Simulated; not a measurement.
# Si4C3GeSn2, PBE with spin-orbit coupling: a self-consistent calculation at fixed positions

Program: an electronic-structure code (development build), plane waves with its own PAW datasets. The cell is a crystal's, with a point defect. It was generated, and needn't be a real material.

## Input

Lengths are in Å, energies in eV and positions fractional. Keys for the starting density, mixing and convergence are left out.

```yaml
crystal:
  lattice:
    - [-0.006161, 4.020708, 0.010806]
    - [4.013884, -0.006296, -0.032432]
    - [2.084401, 1.979785, -9.94989]
  atoms:
    - { symbol: Si, position: [0.608795, 0.388769, 0.275821] }
    - { symbol: Si, position: [0.389245, 0.667049, 0.730696] }
    - { symbol: C, position: [0.975352, 0.691617, 0.57832] }
    - { symbol: Ge, position: [0.034468, 0.292007, 0.420503] }
    - { symbol: C, position: [0.476056, 0.201733, 0.572496] }
    - { symbol: C, position: [0.546344, 0.775276, 0.422833] }
    - { symbol: Sn, position: [0.157334, 0.88726, 0.169884] }
    - { symbol: Sn, position: [0.832259, 0.085174, 0.833951] }
    - { symbol: Si, position: [0.694433, 0.464287, 0.076478] }
    - { symbol: Si, position: [0.26976, 0.542903, 0.930201] }
kpoints:
  mp_grid: { grid: [5, 5, 2], shift: [0.0, 0.5, 0.5] }
magnetization:
  noncollinear: true
  spin_orbit: true
scf:
  occupations: { method: fermi_dirac, width: 0.1239 }
hamiltonian:
  pseudopotentials: { kind: paw_fr }
  xc: pbe
basis:
  ecutwfc: 420
```

## Result

- Free energy: -19625.7555 eV per cell, -1962.5755 eV per atom (its zero depends on the PAW datasets)
- Energy extrapolated to zero smearing: -19625.6451 eV per cell
- Valence electrons: 70
- k-points at the start of the run: 25
- Spin: spinor wavefunctions, with every site's spin moment under 0.01 μB

Electrons near each atom are the smooth valence density's integral over a sphere (radii in Å: Si 1.40, C 1.06, Ge 1.40, Sn 1.40). The spheres may overlap, only waves up to 11 Å⁻¹ are summed, and the values aren't ionic charges.

| Atom | Electrons |
|---|---|
| Si 1 | 3.77 |
| Si 2 | 3.47 |
| C 3 | 3.12 |
| Ge 4 | 12.78 |
| C 5 | 3.14 |
| C 6 | 3.15 |
| Sn 7 | 12.20 |
| Sn 8 | 12.14 |
| Si 9 | 3.74 |
| Si 10 | 3.74 |

Long-wave Fourier components of the smooth valence density, as its integral over the cell times exp(-iG·r), in electrons:

| h k l | d, Å | Re | Im |
|---|---|---|---|
| 0 0 1 | 9.938 | -3.55 | -4.99 |
| 0 0 2 | 4.969 | -1.14 | 7.74 |
| 0 1 1 | 3.946 | 10.0 | 9.97 |
| 1 0 0 | 3.945 | 14.5 | -1.30 |
| 1 0 1 | 3.937 | -13.6 | -2.57 |
| 0 1 0 | 3.922 | 7.29 | -5.96 |
| 0 1 2 | 3.458 | 6.60 | -6.19 |
| 1 0 -1 | 3.446 | 8.61 | 5.37 |
| 1 0 2 | 3.429 | -9.21 | 5.42 |
| 0 1 -1 | 3.408 | 4.03 | 5.02 |
| 0 0 3 | 3.313 | -17.9 | -7.07 |
| 0 1 3 | 2.847 | -19.5 | 1.73 |
| 1 -1 0 | 2.845 | -2.04 | 7.29 |
| 1 1 1 | 2.836 | 1.69 | 7.36 |

This state isn't known to be the ground state.
